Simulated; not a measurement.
# F6NaCoRb2, PBE +U: a self-consistent calculation at fixed positions

Program: an electronic-structure code (development build), plane waves with its own PAW datasets. The cell is a known structure type with other elements put in, at an estimated volume. It was generated, and needn't be a real material.

## Input

Lengths are in Å, energies in eV and positions fractional. Keys for the starting density, mixing and convergence are left out.

```yaml
crystal:
  lattice:
    - [0.0, 4.269168, 4.269168]
    - [4.269168, 0.0, 4.269168]
    - [4.269168, 4.269168, 0.0]
  atoms:
    - { symbol: F, position: [0.77, 0.23, 0.23] }
    - { symbol: F, position: [0.23, 0.77, 0.23] }
    - { symbol: F, position: [0.23, 0.77, 0.77] }
    - { symbol: F, position: [0.77, 0.23, 0.77] }
    - { symbol: F, position: [0.23, 0.23, 0.77] }
    - { symbol: F, position: [0.77, 0.77, 0.23] }
    - { symbol: Na, position: [0.5, 0.5, 0.5] }
    - { symbol: Co, position: [0.0, 0.0, 0.0] }
    - { symbol: Rb, position: [0.25, 0.25, 0.25] }
    - { symbol: Rb, position: [0.75, 0.75, 0.75] }
kpoints:
  mp_grid: { grid: [4, 4, 4], shift: [0.0, 0.0, 0.0] }
magnetization:
  spin_polarized: true
  magnetic_field: 324.4
scf:
  occupations: { method: fermi_dirac }
hamiltonian:
  pseudopotentials: { kind: paw }
  xc: pbe
  hubbard: { projectors: atomic, sites: [{ species: Co, l: d, u_eff: 5.67 }] }
basis:
  ecutwfc: 420
```

## Result

- Free energy: -18003.2364 eV per cell, -1800.3236 eV per atom (its zero depends on the PAW datasets)
- Energy extrapolated to zero smearing: -18003.2364 eV per cell
- Valence electrons: 86
- k-points at the start of the run: 36 (the crystal's symmetry wasn't imposed)
- Spin: collinear
- Total spin moment of the cell: about 4.0 μB

Electrons near each atom are the smooth valence density's integral over a sphere (radii in Å: F 0.96, Na 1.40, Co 1.39, Rb 1.40). The spheres may overlap, only waves up to 11 Å⁻¹ are summed, and the values aren't ionic charges. The spin moments are the program's own, from other spheres that don't overlap.

| Atom | Electrons | Spin moment, μB |
|---|---|---|
| F 1 | 6.70 | 0.11 |
| F 2 | 6.70 | 0.09 |
| F 3 | 6.70 | 0.11 |
| F 4 | 6.70 | 0.09 |
| F 5 | 6.70 | 0.11 |
| F 6 | 6.70 | 0.11 |
| Na 7 | 8.39 | 0.01 |
| Co 8 | 16.71 | 3.11 |
| Rb 9 | 7.47 | 0.00 |
| Rb 10 | 7.47 | 0.00 |

Eigenvalues of the Hubbard occupation matrices (spin up; spin down):

- Co 8 3d: 1.00 1.00 1.00 1.00 1.00; 0.11 0.11 0.36 0.41 1.00

Long-wave Fourier components of the smooth valence density, as its integral over the cell times exp(-iG·r), in electrons:

| h k l | d, Å | Re | Im |
|---|---|---|---|
| 0 0 1 | 4.930 | 11.7 | 0.00 |
| 0 1 0 | 4.930 | 11.7 | 0.00 |
| 1 0 0 | 4.930 | 11.7 | 0.00 |
| 1 1 1 | 4.930 | 11.7 | 0.00 |
| 0 1 1 | 4.269 | 22.7 | 0.00 |
| 1 0 1 | 4.269 | 22.6 | 0.00 |
| 1 1 0 | 4.269 | 22.7 | 0.00 |
| 0 1 -1 | 3.019 | 16.9 | 0.00 |
| 1 0 -1 | 3.019 | 16.9 | 0.00 |
| 1 1 2 | 3.019 | 16.9 | 0.00 |
| 1 -1 0 | 3.019 | 16.9 | 0.00 |
| 1 2 1 | 3.019 | 17.0 | 0.00 |
| 2 1 1 | 3.019 | 16.9 | 0.00 |
| 0 1 2 | 2.574 | 3.81 | 0.00 |

This state isn't known to be the ground state.
